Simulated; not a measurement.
# K2Si10Ce2, r2SCAN: a self-consistent calculation at fixed positions

Program: an electronic-structure code (development build), plane waves with its own PAW datasets. The cell is a known structure type with other elements put in, then strained and with its atoms displaced. It was generated, and needn't be a real material.

## Input

Lengths are in Å, energies in eV and positions fractional. Keys for the starting density, mixing and convergence are left out.

```yaml
crystal:
  lattice:
    - [6.095044, 0.059876, 0.061744]
    - [0.060524, 6.167625, 0.002731]
    - [-2.365142, -0.020576, 7.578764]
  atoms:
    - { symbol: K, position: [0.736305, 0.26657, 0.928636] }
    - { symbol: K, position: [0.271015, 0.763589, 0.038127] }
    - { symbol: Si, position: [0.010558, 0.024254, 0.268886] }
    - { symbol: Si, position: [0.016006, 0.486605, 0.735985] }
    - { symbol: Si, position: [0.028346, 0.002267, 0.72347] }
    - { symbol: Si, position: [0.958133, 0.516379, 0.26053] }
    - { symbol: Ce, position: [0.738259, 0.250221, 0.488858] }
    - { symbol: Ce, position: [0.240004, 0.757444, 0.547955] }
    - { symbol: Si, position: [0.215996, 0.236395, 0.337463] }
    - { symbol: Si, position: [0.759151, 0.7252, 0.686144] }
    - { symbol: Si, position: [0.386083, 0.261837, 0.149519] }
    - { symbol: Si, position: [0.554313, 0.718333, 0.827767] }
    - { symbol: Si, position: [0.386562, 0.237257, 0.560978] }
    - { symbol: Si, position: [0.594032, 0.733616, 0.441156] }
kpoints:
  mp_grid: { grid: [3, 3, 3], shift: [0.0, 0.0, 0.0] }
magnetization:
  spin_polarized: false
scf:
  occupations: { method: fermi_dirac }
  lower_state_search: standard
hamiltonian:
  pseudopotentials: { kind: paw }
  xc: r2scan
basis:
  ecutwfc: 500
```

## Result

- Free energy: -22635.5802 eV per cell, -1616.8272 eV per atom (its zero depends on the PAW datasets)
- Energy extrapolated to zero smearing: -22635.4053 eV per cell
- Valence electrons: 82
- k-points at the start of the run: 14
- Spin: not polarised

Electrons near each atom are the smooth valence density's integral over a sphere (radii in Å: K 1.40, Si 1.40, Ce 1.40). The spheres may overlap, only waves up to 11 Å⁻¹ are summed, and the values aren't ionic charges.

| Atom | Electrons |
|---|---|
| K 1 | 7.99 |
| K 2 | 8.01 |
| Si 3 | 3.75 |
| Si 4 | 3.54 |
| Si 5 | 3.43 |
| Si 6 | 3.17 |
| Ce 7 | 9.71 |
| Ce 8 | 9.77 |
| Si 9 | 5.10 |
| Si 10 | 4.70 |
| Si 11 | 3.29 |
| Si 12 | 3.75 |
| Si 13 | 4.07 |
| Si 14 | 3.71 |

Long-wave Fourier components of the smooth valence density, as its integral over the cell times exp(-iG·r), in electrons:

| h k l | d, Å | Re | Im |
|---|---|---|---|
| 0 0 1 | 7.602 | -12.0 | 4.42 |
| 0 1 0 | 6.167 | -0.79 | -0.51 |
| 1 0 0 | 5.836 | 0.86 | -1.41 |
| 1 0 -1 | 5.449 | 5.01 | -0.01 |
| 0 1 1 | 4.791 | -5.96 | -0.09 |
| 0 1 -1 | 4.788 | 3.92 | 2.00 |
| 1 1 0 | 4.279 | 18.8 | -3.84 |
| 1 -1 0 | 4.199 | -17.3 | -2.68 |
| 1 1 -1 | 4.119 | 0.18 | -4.32 |
| 1 0 1 | 4.094 | -6.30 | -1.21 |
| 1 -1 -1 | 4.049 | -0.75 | 3.75 |
| 0 0 2 | 3.801 | 12.6 | -1.02 |
| 1 0 -2 | 3.712 | 3.08 | -0.39 |
| 1 1 1 | 3.433 | 2.37 | 1.63 |

This state isn't known to be the ground state.
